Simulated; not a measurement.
# Pt5La, r2SCAN: a self-consistent calculation at fixed positions

Program: an electronic-structure code (development build), plane waves with its own PAW datasets. The cell matches entry 1523073 of the Crystallography Open Database, at 0.980 times its volume per atom.

## Input

Lengths are in Å, energies in eV and positions fractional. Keys for the starting density, mixing and convergence are left out.

```yaml
crystal:
  lattice:
    - [5.356824, 0.0, 0.0]
    - [-2.678412, 4.63915, 0.0]
    - [0.0, 0.0, 4.358565]
  atoms:
    - { symbol: Pt, position: [0.3333, 0.6667, 0.0] }
    - { symbol: Pt, position: [0.6666, 0.3333, 0.0] }
    - { symbol: Pt, position: [0.5, 0.0, 0.5] }
    - { symbol: Pt, position: [0.5, 0.5, 0.5] }
    - { symbol: Pt, position: [0.0, 0.5, 0.5] }
    - { symbol: La, position: [0.0, 0.0, 0.0] }
kpoints:
  mp_grid: { grid: [4, 4, 4], shift: [0.0, 0.0, 0.5] }
magnetization:
  spin_polarized: false
scf:
  occupations: { method: methfessel_paxton, width: 0.1777 }
  lower_state_search: "off"
hamiltonian:
  pseudopotentials: { kind: paw }
  xc: r2scan
basis:
  ecutwfc: 500
```

## Result

- Free energy: -68953.6283 eV per cell, -11492.2714 eV per atom (its zero depends on the PAW datasets)
- Energy extrapolated to zero smearing: -68953.6304 eV per cell
- Valence electrons: 101
- k-points at the start of the run: 14
- Spin: not polarised

Electrons near each atom are the smooth valence density's integral over a sphere (radii in Å: Pt 1.40, La 1.40). The spheres may overlap, only waves up to 11 Å⁻¹ are summed, and the values aren't ionic charges.

| Atom | Electrons |
|---|---|
| Pt 1 | 17.22 |
| Pt 2 | 17.22 |
| Pt 3 | 17.22 |
| Pt 4 | 17.22 |
| Pt 5 | 17.22 |
| La 6 | 8.18 |

Long-wave Fourier components of the smooth valence density, as its integral over the cell times exp(-iG·r), in electrons:

| h k l | d, Å | Re | Im |
|---|---|---|---|
| 0 1 0 | 4.639 | -22.0 | 0.00 |
| 1 0 0 | 4.639 | -22.0 | 0.00 |
| 1 -1 0 | 4.639 | -22.0 | 0.00 |
| 0 0 1 | 4.359 | -7.46 | 0.00 |
| 0 1 1 | 3.176 | 4.33 | 0.00 |
| 0 1 -1 | 3.176 | 4.33 | 0.00 |
| 1 0 1 | 3.176 | 4.32 | 0.00 |
| 1 0 -1 | 3.176 | 4.32 | 0.00 |
| 1 -1 1 | 3.176 | 4.32 | 0.00 |
| 1 -1 -1 | 3.176 | 4.32 | 0.00 |
| 1 1 0 | 2.678 | 12.6 | 0.01 |
| 1 -2 0 | 2.678 | 12.6 | 0.01 |
| 2 -1 0 | 2.678 | 12.6 | 0.01 |
| 0 2 0 | 2.320 | 18.2 | 0.00 |

This state isn't known to be the ground state.
